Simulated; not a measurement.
# MnNbF6, r2SCAN +U: a self-consistent calculation at fixed positions

Program: an electronic-structure code (development build), plane waves with its own PAW datasets. The cell matches entry 1507759 of the Crystallography Open Database, at 0.986 times its volume per atom.

## Input

Lengths are in Å, energies in eV and positions fractional. Keys for the starting density, mixing and convergence are left out.

```yaml
crystal:
  lattice:
    - [2.67997726, 1.54728997, 4.77734686]
    - [-2.67997726, 1.54728997, 4.77734686]
    - [0.0, -3.09456999, 4.77734686]
  atoms:
    - { symbol: Mn, position: [0.5, 0.5, 0.5] }
    - { symbol: Nb, position: [0.0, 0.0, 0.0] }
    - { symbol: F, position: [0.3427, 0.1392, 0.7608] }
    - { symbol: F, position: [0.7608, 0.3427, 0.1392] }
    - { symbol: F, position: [0.1392, 0.7608, 0.3427] }
    - { symbol: F, position: [0.6573, 0.8608, 0.2392] }
    - { symbol: F, position: [0.2392, 0.6573, 0.8608] }
    - { symbol: F, position: [0.8608, 0.2392, 0.6573] }
kpoints:
  mp_grid: { grid: [4, 4, 4], shift: [0.0, 0.0, 0.0] }
magnetization:
  spin_polarized: true
scf:
  occupations: { method: gaussian, width: 0.0854 }
hamiltonian:
  pseudopotentials: { kind: paw }
  xc: r2scan
  hubbard:
    projectors: all-electron-ortho-atomic
    sites:
      - { species: Mn, l: d, u_eff: 4.72 }
      - { species: Nb, l: d, u_eff: 2.56 }
basis:
  ecutwfc: 500
```

## Result

- Free energy: -13331.2425 eV per cell, -1666.4053 eV per atom (its zero depends on the PAW datasets)
- Energy extrapolated to zero smearing: -13331.2425 eV per cell
- Valence electrons: 70
- k-points at the start of the run: 36 (the crystal's symmetry wasn't imposed)
- Spin: collinear
- Total spin moment of the cell: about 4.0 μB

Electrons near each atom are the smooth valence density's integral over a sphere (radii in Å: Mn 1.40, Nb 1.40, F 0.96). The spheres may overlap, only waves up to 11 Å⁻¹ are summed, and the values aren't ionic charges. The spin moments are the program's own, from other spheres that don't overlap.

| Atom | Electrons | Spin moment, μB |
|---|---|---|
| Mn 1 | 14.06 | 4.28 |
| Nb 2 | 11.85 | -0.48 |
| F 3 | 6.80 | -0.01 |
| F 4 | 6.80 | 0.01 |
| F 5 | 6.80 | 0.01 |
| F 6 | 6.80 | -0.01 |
| F 7 | 6.80 | 0.01 |
| F 8 | 6.80 | 0.01 |

Long-wave Fourier components of the smooth valence density, as the integral over the cell of the density times exp(-iG·r), in electrons:

| h k l | d, Å | Re | Im |
|---|---|---|---|
| 1 1 1 | 4.777 | -1.30 | 0.00 |
| 0 0 1 | 4.416 | -1.15 | 0.00 |
| 0 1 0 | 4.416 | -1.20 | 0.00 |
| 1 0 0 | 4.416 | -1.22 | 0.00 |
| 1 1 0 | 3.896 | 27.2 | 0.00 |
| 0 1 1 | 3.896 | 27.3 | 0.00 |
| 1 0 1 | 3.896 | 27.2 | 0.00 |
| 1 2 1 | 2.836 | 9.79 | 0.00 |
| 2 1 1 | 2.836 | 9.75 | 0.00 |
| 1 1 2 | 2.836 | 9.97 | 0.00 |
| 0 1 -1 | 2.680 | 2.01 | 0.00 |
| 1 0 -1 | 2.680 | 2.02 | 0.00 |
| 1 -1 0 | 2.680 | 1.95 | 0.00 |
| 2 2 1 | 2.439 | -4.93 | 0.00 |

This state isn't known to be the ground state.
